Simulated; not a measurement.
# KScF6Na, r2SCAN: a self-consistent calculation at fixed positions

Program: an electronic-structure code (development build), plane waves with its own PAW datasets. The cell is a crystal's, with a point defect. It was generated, and needn't be a real material.

## Input

Lengths are in Å, energies in eV and positions fractional. Keys for the starting density, mixing and convergence are left out.

```yaml
crystal:
  lattice:
    - [-0.08269, 4.425758, 4.41175]
    - [4.226262, 0.021567, 4.307493]
    - [4.26024, 4.355479, -0.012411]
  atoms:
    - { symbol: K, position: [0.246508, 0.245044, 0.25746] }
    - { symbol: Sc, position: [0.008127, 0.990987, 0.994584] }
    - { symbol: F, position: [0.766972, 0.229029, 0.226089] }
    - { symbol: F, position: [0.241706, 0.757568, 0.232983] }
    - { symbol: F, position: [0.235076, 0.770018, 0.758754] }
    - { symbol: F, position: [0.772996, 0.227014, 0.759145] }
    - { symbol: F, position: [0.231596, 0.24009, 0.753783] }
    - { symbol: F, position: [0.769404, 0.753674, 0.235362] }
    - { symbol: Na, position: [0.495605, 0.48802, 0.505403] }
kpoints:
  mp_grid: { grid: [4, 4, 4], shift: [0.0, 0.0, 0.0] }
magnetization:
  spin_polarized: false
scf:
  occupations: { method: fermi_dirac, width: 0.0228 }
  lower_state_search: "off"
hamiltonian:
  pseudopotentials: { kind: paw }
  xc: r2scan
basis:
  ecutwfc: 500
```

## Result

- Free energy: -10040.8561 eV per cell, -1115.6507 eV per atom (its zero depends on the PAW datasets)
- Energy extrapolated to zero smearing: -10040.8397 eV per cell
- Valence electrons: 71
- k-points at the start of the run: 36
- Spin: not polarised

Electrons near each atom are the smooth valence density's integral over a sphere (radii in Å: K 1.40, Sc 1.40, F 0.96, Na 1.40). The spheres may overlap, only waves up to 11 Å⁻¹ are summed, and the values aren't ionic charges.

| Atom | Electrons |
|---|---|
| K 1 | 7.78 |
| Sc 2 | 10.02 |
| F 3 | 6.67 |
| F 4 | 6.67 |
| F 5 | 6.70 |
| F 6 | 6.66 |
| F 7 | 6.67 |
| F 8 | 6.65 |
| Na 9 | 8.38 |

Long-wave Fourier components of the smooth valence density, as its integral over the cell times exp(-iG·r), in electrons:

| h k l | d, Å | Re | Im |
|---|---|---|---|
| 1 0 0 | 5.114 | 4.94 | -7.66 |
| 0 0 1 | 5.006 | 3.43 | -6.18 |
| 1 1 1 | 4.984 | 4.72 | 6.81 |
| 0 1 0 | 4.953 | 4.27 | -6.85 |
| 1 0 1 | 4.379 | 21.7 | 1.18 |
| 1 1 0 | 4.364 | 21.7 | 0.24 |
| 0 1 1 | 4.283 | 21.7 | 2.10 |
| 2 1 1 | 3.124 | 7.61 | 0.84 |
| 1 0 -1 | 3.099 | 7.45 | 0.44 |
| 1 -1 0 | 3.079 | 7.54 | -0.17 |
| 0 1 -1 | 3.059 | 7.24 | 0.68 |
| 1 1 2 | 3.046 | 7.45 | -0.12 |
| 1 2 1 | 3.017 | 7.36 | 1.32 |
| 2 1 0 | 2.666 | -2.06 | 3.30 |

This state isn't known to be the ground state.
